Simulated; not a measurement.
# SrAs3Rh6Sb, r2SCAN: a self-consistent calculation at fixed positions

Program: an electronic-structure code (development build), plane waves with its own PAW datasets. The cell is a crystal's, with a point defect. It was generated, and needn't be a real material.

## Input

Lengths are in Å, energies in eV and positions fractional. Keys for the starting density, mixing and convergence are left out.

```yaml
crystal:
  lattice:
    - [7.565925, 0.027157, 0.025451]
    - [-3.759444, 6.462987, 0.001992]
    - [0.013488, 0.009006, 3.984079]
  atoms:
    - { symbol: Sr, position: [0.961309, 0.992125, 0.976484] }
    - { symbol: As, position: [0.803158, 0.219438, 0.523442] }
    - { symbol: As, position: [0.378268, 0.198854, 0.506425] }
    - { symbol: As, position: [0.817903, 0.62836, 0.480768] }
    - { symbol: Rh, position: [0.536614, 0.496415, 0.004966] }
    - { symbol: Rh, position: [0.916508, 0.443806, 0.073528] }
    - { symbol: Rh, position: [0.534947, 0.043559, 0.016707] }
    - { symbol: Sb, position: [0.322712, 0.619969, 0.979918] }
    - { symbol: Rh, position: [0.243249, 0.85158, 0.5241] }
    - { symbol: Rh, position: [0.588107, 0.799108, 0.512941] }
    - { symbol: Rh, position: [0.230647, 0.420144, 0.517874] }
kpoints:
  mp_grid: { grid: [3, 3, 5], shift: [0.0, 0.5, 0.0] }
magnetization:
  spin_polarized: false
scf:
  occupations: { method: fermi_dirac }
  lower_state_search: "off"
hamiltonian:
  pseudopotentials: { kind: paw }
  xc: r2scan
basis:
  ecutwfc: 500
```

## Result

- Free energy: -63142.9502 eV per cell, -5740.2682 eV per atom (its zero depends on the PAW datasets)
- Energy extrapolated to zero smearing: -63142.8552 eV per cell
- Valence electrons: 172
- k-points at the start of the run: 23
- Spin: not polarised

Electrons near each atom are the smooth valence density's integral over a sphere (radii in Å: Sr 1.40, As 1.40, Rh 1.40, Sb 1.40). The spheres may overlap, only waves up to 11 Å⁻¹ are summed, and the values aren't ionic charges.

| Atom | Electrons |
|---|---|
| Sr 1 | 8.09 |
| As 2 | 14.26 |
| As 3 | 14.30 |
| As 4 | 14.13 |
| Rh 5 | 16.49 |
| Rh 6 | 16.37 |
| Rh 7 | 16.20 |
| Sb 8 | 13.95 |
| Rh 9 | 16.33 |
| Rh 10 | 16.38 |
| Rh 11 | 16.70 |

Long-wave Fourier components of the smooth valence density, as its integral over the cell times exp(-iG·r), in electrons:

| h k l | d, Å | Re | Im |
|---|---|---|---|
| 1 0 0 | 6.553 | -24.8 | -1.98 |
| 1 -1 0 | 6.513 | -14.7 | 8.24 |
| 0 1 0 | 6.476 | -18.4 | 2.76 |
| 0 0 1 | 3.984 | -19.3 | -0.02 |
| 2 -1 0 | 3.783 | -5.98 | -10.0 |
| 1 1 0 | 3.762 | -7.52 | -6.08 |
| 1 -2 0 | 3.738 | -13.0 | -14.3 |
| 1 0 1 | 3.417 | 1.41 | 4.17 |
| 1 -1 1 | 3.404 | -11.0 | 8.50 |
| 0 1 1 | 3.400 | -12.4 | 3.44 |
| 1 -1 -1 | 3.393 | -0.91 | 0.09 |
| 1 0 -1 | 3.392 | -11.6 | 11.6 |
| 0 1 -1 | 3.386 | -8.68 | -7.67 |
| 2 0 0 | 3.277 | -7.24 | 21.0 |

This state isn't known to be the ground state.
